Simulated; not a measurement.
# Cl2, PBE: a self-consistent calculation at fixed positions

Program: an electronic-structure code (development build), plane waves with its own PAW datasets. The system is an isolated atom, molecule or cluster in a periodic box.

## Input

Lengths are in Å, energies in eV and positions fractional. Keys for the starting density, mixing and convergence are left out.

```yaml
crystal:
  lattice:
    - [10.954854, 0.0, 0.0]
    - [0.0, 10.954854, 0.0]
    - [0.0, 0.0, 10.954854]
  atoms:
    - { symbol: Cl, position: [0.5, 0.5, 0.408106666], spin: 1.5 }
    - { symbol: Cl, position: [0.5, 0.5, 0.591893334], spin: 1.5 }
kpoints:
  mp_grid: { grid: [1, 1, 1], shift: [0.0, 0.0, 0.0] }
magnetization:
  spin_polarized: true
scf:
  occupations: { method: gaussian, width: 0.0102 }
hamiltonian:
  pseudopotentials: { kind: paw }
  xc: pbe
basis:
  ecutwfc: 420
total_charge: 1
```

## Result

- Free energy: -2149.7839 eV per cell, -1074.8919 eV per atom (its zero depends on the PAW datasets)
- Energy extrapolated to zero smearing: -2149.7839 eV per cell
- Valence electrons: 13
- k-points at the start of the run: 1 (the crystal's symmetry wasn't imposed)
- Spin: collinear
- Total spin moment of the cell: about 1.0 μB

Electrons near each atom are the smooth valence density's integral over a sphere (radii in Å: Cl 1.28). The spheres may overlap, only waves up to 11 Å⁻¹ are summed, and the values aren't ionic charges. The spin moments are the program's own, from other spheres that don't overlap.

| Atom | Electrons | Spin moment, μB |
|---|---|---|
| Cl 1 | 5.92 | 0.30 |
| Cl 2 | 5.92 | 0.30 |

Long-wave Fourier components of the smooth valence density, as its integral over the cell times exp(-iG·r), in electrons:

| h k l | d, Å | Re | Im |
|---|---|---|---|
| 0 0 1 | 10.955 | -10.5 | 0.00 |
| 0 1 0 | 10.955 | -12.3 | 0.00 |
| 1 0 0 | 10.955 | -12.4 | 0.00 |
| 0 1 1 | 7.746 | 9.90 | 0.00 |
| 0 1 -1 | 7.746 | 9.90 | 0.00 |
| 1 0 1 | 7.746 | 9.94 | 0.00 |
| 1 0 -1 | 7.746 | 9.94 | 0.00 |
| 1 1 0 | 7.746 | 11.7 | 0.00 |
| 1 -1 0 | 7.746 | 11.7 | 0.00 |
| 1 1 1 | 6.325 | -9.42 | 0.00 |
| 1 1 -1 | 6.325 | -9.42 | 0.00 |
| 1 -1 1 | 6.325 | -9.42 | 0.00 |
| 1 -1 -1 | 6.325 | -9.42 | 0.00 |
| 0 0 2 | 5.477 | 4.54 | 0.00 |

This state isn't known to be the ground state.
